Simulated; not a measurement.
# O6WBa2Ni, PBEsol: a self-consistent calculation at fixed positions

Program: an electronic-structure code (development build), plane waves with its own PAW datasets. The cell is strained, with displaced atoms. It was generated, and needn't be a real material.

## Input

Lengths are in Å, energies in eV and positions fractional. Keys for the starting density, mixing and convergence are left out.

```yaml
crystal:
  lattice:
    - [0.085328, 3.957607, 4.146353]
    - [4.109625, -0.083948, 4.31563]
    - [4.004538, 4.021797, 0.021138]
  atoms:
    - { symbol: O, position: [0.768398, 0.222711, 0.222472] }
    - { symbol: O, position: [0.216882, 0.761801, 0.259691] }
    - { symbol: O, position: [0.226276, 0.767401, 0.79466] }
    - { symbol: O, position: [0.778661, 0.236261, 0.763651] }
    - { symbol: O, position: [0.21571, 0.243879, 0.759691] }
    - { symbol: O, position: [0.7551, 0.765724, 0.240895] }
    - { symbol: W, position: [0.013101, 0.986697, 0.001753] }
    - { symbol: Ba, position: [0.267248, 0.221379, 0.25783] }
    - { symbol: Ba, position: [0.750838, 0.750888, 0.737837] }
    - { symbol: Ni, position: [0.501228, 0.509615, 0.482844] }
kpoints:
  mp_grid: { grid: [4, 4, 4], shift: [0.0, 0.0, 0.0] }
magnetization:
  spin_polarized: false
scf:
  occupations: { method: fermi_dirac }
  lower_state_search: "off"
hamiltonian:
  pseudopotentials: { kind: paw }
  xc: pbesol
basis:
  ecutwfc: 420
```

## Result

- Free energy: -31157.9737 eV per cell, -3115.7974 eV per atom (its zero depends on the PAW datasets)
- Energy extrapolated to zero smearing: -31157.8753 eV per cell
- Valence electrons: 88
- k-points at the start of the run: 36
- Spin: not polarised

Electrons near each atom are the smooth valence density's integral over a sphere (radii in Å: O 0.95, W 1.40, Ba 1.40, Ni 1.38). The spheres may overlap, only waves up to 11 Å⁻¹ are summed, and the values aren't ionic charges.

| Atom | Electrons |
|---|---|
| O 1 | 5.75 |
| O 2 | 5.74 |
| O 3 | 5.85 |
| O 4 | 5.69 |
| O 5 | 5.67 |
| O 6 | 5.66 |
| W 7 | 14.20 |
| Ba 8 | 7.40 |
| Ba 9 | 7.39 |
| Ni 10 | 17.25 |

Long-wave Fourier components of the smooth valence density, as its integral over the cell times exp(-iG·r), in electrons:

| h k l | d, Å | Re | Im |
|---|---|---|---|
| 0 1 0 | 4.852 | -1.13 | 1.86 |
| 1 1 1 | 4.724 | 0.10 | -0.72 |
| 0 0 1 | 4.692 | -3.01 | -1.97 |
| 1 0 0 | 4.598 | -1.40 | -0.41 |
| 1 1 0 | 4.215 | 24.3 | -1.29 |
| 1 0 1 | 4.030 | 24.2 | 2.26 |
| 0 1 1 | 4.011 | 24.8 | -0.49 |
| 1 2 1 | 2.975 | 19.0 | 0.24 |
| 0 1 -1 | 2.966 | 18.0 | -0.80 |
| 2 1 1 | 2.862 | 18.2 | -1.14 |
| 1 -1 0 | 2.848 | 17.8 | -0.19 |
| 1 0 -1 | 2.841 | 17.8 | -3.06 |
| 1 1 2 | 2.838 | 18.2 | 4.20 |
| 1 2 0 | 2.580 | -8.26 | 2.06 |

This state isn't known to be the ground state.
